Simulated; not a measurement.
# Ba2Au, PBE: a self-consistent calculation at fixed positions

Program: an electronic-structure code (development build), plane waves with its own PAW datasets. The cell is a known structure type with other elements put in, then strained and with its atoms displaced. It was generated, and needn't be a real material.

## Input

Lengths are in Å, energies in eV and positions fractional. Keys for the starting density, mixing and convergence are left out.

```yaml
crystal:
  lattice:
    - [-0.053699, 4.009236, -0.069741]
    - [4.056546, -0.053699, 0.00786]
    - [1.987209, 2.103883, -7.212151]
  atoms:
    - { symbol: Ba, position: [0.345527, 0.317335, 0.242476] }
    - { symbol: Ba, position: [0.595691, 0.690789, 0.77336] }
    - { symbol: Au, position: [0.916632, 0.060728, 0.027644] }
kpoints:
  mp_grid: { grid: [5, 5, 3], shift: [0.0, 0.0, 0.0] }
magnetization:
  spin_polarized: false
scf:
  occupations: { method: fermi_dirac }
  lower_state_search: "off"
hamiltonian:
  pseudopotentials: { kind: paw }
  xc: pbe
basis:
  ecutwfc: 420
```

## Result

- Free energy: -25049.3995 eV per cell, -8349.7998 eV per atom (its zero depends on the PAW datasets)
- Energy extrapolated to zero smearing: -25049.3514 eV per cell
- Valence electrons: 39
- k-points at the start of the run: 38
- Spin: not polarised

Electrons near each atom are the smooth valence density's integral over a sphere (radii in Å: Ba 1.40, Au 1.40). The spheres may overlap, only waves up to 11 Å⁻¹ are summed, and the values aren't ionic charges.

| Atom | Electrons |
|---|---|
| Ba 1 | 7.46 |
| Ba 2 | 7.39 |
| Au 3 | 17.90 |

Long-wave Fourier components of the smooth valence density, as its integral over the cell times exp(-iG·r), in electrons:

| h k l | d, Å | Re | Im |
|---|---|---|---|
| 0 0 1 | 7.178 | 18.8 | -3.12 |
| 0 1 0 | 3.906 | 9.21 | -5.23 |
| 0 1 1 | 3.899 | 2.55 | -6.77 |
| 1 0 1 | 3.894 | 5.66 | 3.85 |
| 1 0 0 | 3.825 | 5.34 | 5.74 |
| 0 0 2 | 3.589 | 3.93 | -3.72 |
| 1 0 2 | 3.126 | 16.0 | 2.49 |
| 0 1 -1 | 3.099 | 18.1 | -2.35 |
| 0 1 2 | 3.089 | 10.3 | -8.21 |
| 1 0 -1 | 3.021 | 13.2 | 8.60 |
| 1 -1 0 | 2.889 | 12.7 | 10.2 |
| 1 1 1 | 2.813 | 16.3 | 0.23 |
| 1 -1 1 | 2.706 | 6.16 | 6.78 |
| 1 -1 -1 | 2.655 | 7.17 | 9.74 |

This state isn't known to be the ground state.
